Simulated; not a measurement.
# Pt4Sb4Fe4, a composed functional: a self-consistent calculation at fixed positions

Program: an electronic-structure code (development build), plane waves with its own PAW datasets. The cell is strained, with displaced atoms. It was generated, and needn't be a real material.

## Input

Lengths are in Å, energies in eV and positions fractional. Keys for the starting density, mixing and convergence are left out.

```yaml
crystal:
  lattice:
    - [6.543969, -0.041139, 0.065928]
    - [-0.041139, 6.470405, -0.094286]
    - [0.065928, -0.094286, 6.720923]
  atoms:
    - { symbol: Pt, position: [0.013396, 0.000179, 0.993524] }
    - { symbol: Pt, position: [0.511543, 0.992937, 0.509978] }
    - { symbol: Pt, position: [0.487897, 0.505988, 0.998871] }
    - { symbol: Pt, position: [0.001771, 0.502609, 0.491717] }
    - { symbol: Sb, position: [0.382805, 0.381477, 0.371928] }
    - { symbol: Sb, position: [0.117046, 0.64078, 0.870912] }
    - { symbol: Sb, position: [0.868421, 0.122473, 0.633211] }
    - { symbol: Sb, position: [0.621856, 0.880757, 0.11757] }
    - { symbol: Fe, position: [0.622585, 0.616545, 0.620985] }
    - { symbol: Fe, position: [0.877998, 0.376276, 0.113161] }
    - { symbol: Fe, position: [0.11682, 0.883123, 0.36896] }
    - { symbol: Fe, position: [0.389041, 0.121442, 0.878335] }
kpoints:
  mp_grid: { grid: [3, 3, 3], shift: [0.5, 0.0, 0.5] }
magnetization:
  spin_polarized: false
scf:
  occupations: { method: gaussian, width: 0.0105 }
  lower_state_search: "off"
hamiltonian:
  pseudopotentials: { kind: paw }
  xc:
    exchange: { pbe: { weight: 1.0, kappa: 0.592, mu: 0.2688 } }
    correlation: lda
basis:
  ecutwfc: 420
```

## Result

- Free energy: -95090.2358 eV per cell, -7924.1863 eV per atom (its zero depends on the PAW datasets)
- Energy extrapolated to zero smearing: -95090.2344 eV per cell
- Valence electrons: 196
- k-points at the start of the run: 14
- Spin: not polarised

Electrons near each atom are the smooth valence density's integral over a sphere (radii in Å: Pt 1.40, Sb 1.40, Fe 1.40). The spheres may overlap, only waves up to 11 Å⁻¹ are summed, and the values aren't ionic charges.

| Atom | Electrons |
|---|---|
| Pt 1 | 17.02 |
| Pt 2 | 16.95 |
| Pt 3 | 16.96 |
| Pt 4 | 16.92 |
| Sb 5 | 13.05 |
| Sb 6 | 13.10 |
| Sb 7 | 13.07 |
| Sb 8 | 13.06 |
| Fe 9 | 15.20 |
| Fe 10 | 15.14 |
| Fe 11 | 15.14 |
| Fe 12 | 15.23 |

Long-wave Fourier components of the smooth valence density, as its integral over the cell times exp(-iG·r), in electrons:

| h k l | d, Å | Re | Im |
|---|---|---|---|
| 0 0 1 | 6.718 | 1.99 | 1.84 |
| 1 0 0 | 6.543 | -0.86 | 0.68 |
| 0 1 0 | 6.468 | 1.17 | 1.83 |
| 1 0 1 | 4.734 | -1.45 | -7.90 |
| 0 1 -1 | 4.727 | 2.00 | -6.56 |
| 1 0 -1 | 4.642 | 2.39 | 2.40 |
| 1 -1 0 | 4.628 | -0.98 | -4.14 |
| 0 1 1 | 4.595 | 1.61 | -2.25 |
| 1 1 0 | 4.572 | 2.11 | -2.32 |
| 1 -1 1 | 3.874 | 16.7 | -0.69 |
| 1 1 -1 | 3.791 | 18.5 | 0.91 |
| 1 1 1 | 3.768 | 17.4 | -3.86 |
| 1 -1 -1 | 3.752 | 15.9 | -2.27 |
| 0 0 2 | 3.359 | 49.0 | 1.07 |

This state isn't known to be the ground state.
